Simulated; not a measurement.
# Fe4Al4, r2SCAN: a self-consistent calculation at fixed positions

Program: an electronic-structure code (development build), plane waves with its own PAW datasets. The cell is strained, with displaced atoms. It was generated, and needn't be a real material.

## Input

Lengths are in Å, energies in eV and positions fractional. Keys for the starting density, mixing and convergence are left out.

```yaml
crystal:
  lattice:
    - [5.51892, -0.039181, -0.032246]
    - [-0.039181, 5.65059, 0.021739]
    - [-0.016123, 0.010869, 2.836717]
  atoms:
    - { symbol: Fe, position: [0.229157, 0.256999, 0.428136] }
    - { symbol: Fe, position: [0.234837, 0.715661, 0.405882] }
    - { symbol: Fe, position: [0.803508, 0.202207, 0.600923] }
    - { symbol: Fe, position: [0.744441, 0.744538, 0.535354] }
    - { symbol: Al, position: [0.056874, 0.977906, 0.05027] }
    - { symbol: Al, position: [0.016827, 0.492902, 0.923473] }
    - { symbol: Al, position: [0.529516, 0.964759, 0.02677] }
    - { symbol: Al, position: [0.524967, 0.504741, 0.011612] }
kpoints:
  mp_grid: { grid: [3, 3, 6], shift: [0.5, 0.0, 0.5] }
magnetization:
  spin_polarized: false
scf:
  occupations: { method: gaussian, width: 0.131 }
  lower_state_search: "off"
hamiltonian:
  pseudopotentials: { kind: paw }
  xc: r2scan
basis:
  ecutwfc: 500
```

## Result

- Free energy: -20102.3344 eV per cell, -2512.7918 eV per atom (its zero depends on the PAW datasets)
- Energy extrapolated to zero smearing: -20102.2817 eV per cell
- Valence electrons: 76
- k-points at the start of the run: 27
- Spin: not polarised

Electrons near each atom are the smooth valence density's integral over a sphere (radii in Å: Fe 1.40, Al 1.40). The spheres may overlap, only waves up to 11 Å⁻¹ are summed, and the values aren't ionic charges.

| Atom | Electrons |
|---|---|
| Fe 1 | 16.37 |
| Fe 2 | 16.61 |
| Fe 3 | 16.27 |
| Fe 4 | 16.48 |
| Al 5 | 3.43 |
| Al 6 | 3.31 |
| Al 7 | 2.93 |
| Al 8 | 2.84 |

Long-wave Fourier components of the smooth valence density, as its integral over the cell times exp(-iG·r), in electrons:

| h k l | d, Å | Re | Im |
|---|---|---|---|
| 0 1 0 | 5.650 | -0.02 | 1.07 |
| 1 0 0 | 5.518 | 7.46 | -0.87 |
| 1 -1 0 | 3.976 | 2.42 | 11.7 |
| 1 1 0 | 3.921 | -0.60 | 1.00 |
| 0 0 1 | 2.837 | -37.5 | -2.11 |
| 0 2 0 | 2.825 | -39.8 | -10.4 |
| 2 0 0 | 2.759 | -39.5 | 0.40 |
| 0 1 1 | 2.543 | 4.91 | 1.80 |
| 1 0 -1 | 2.535 | 13.9 | -1.07 |
| 1 -2 0 | 2.529 | -7.46 | 3.37 |
| 0 1 -1 | 2.527 | -4.60 | -4.09 |
| 1 0 1 | 2.511 | -22.6 | 0.67 |
| 1 2 0 | 2.501 | -1.82 | -1.00 |
| 2 -1 0 | 2.493 | -5.61 | 4.79 |

This state isn't known to be the ground state.
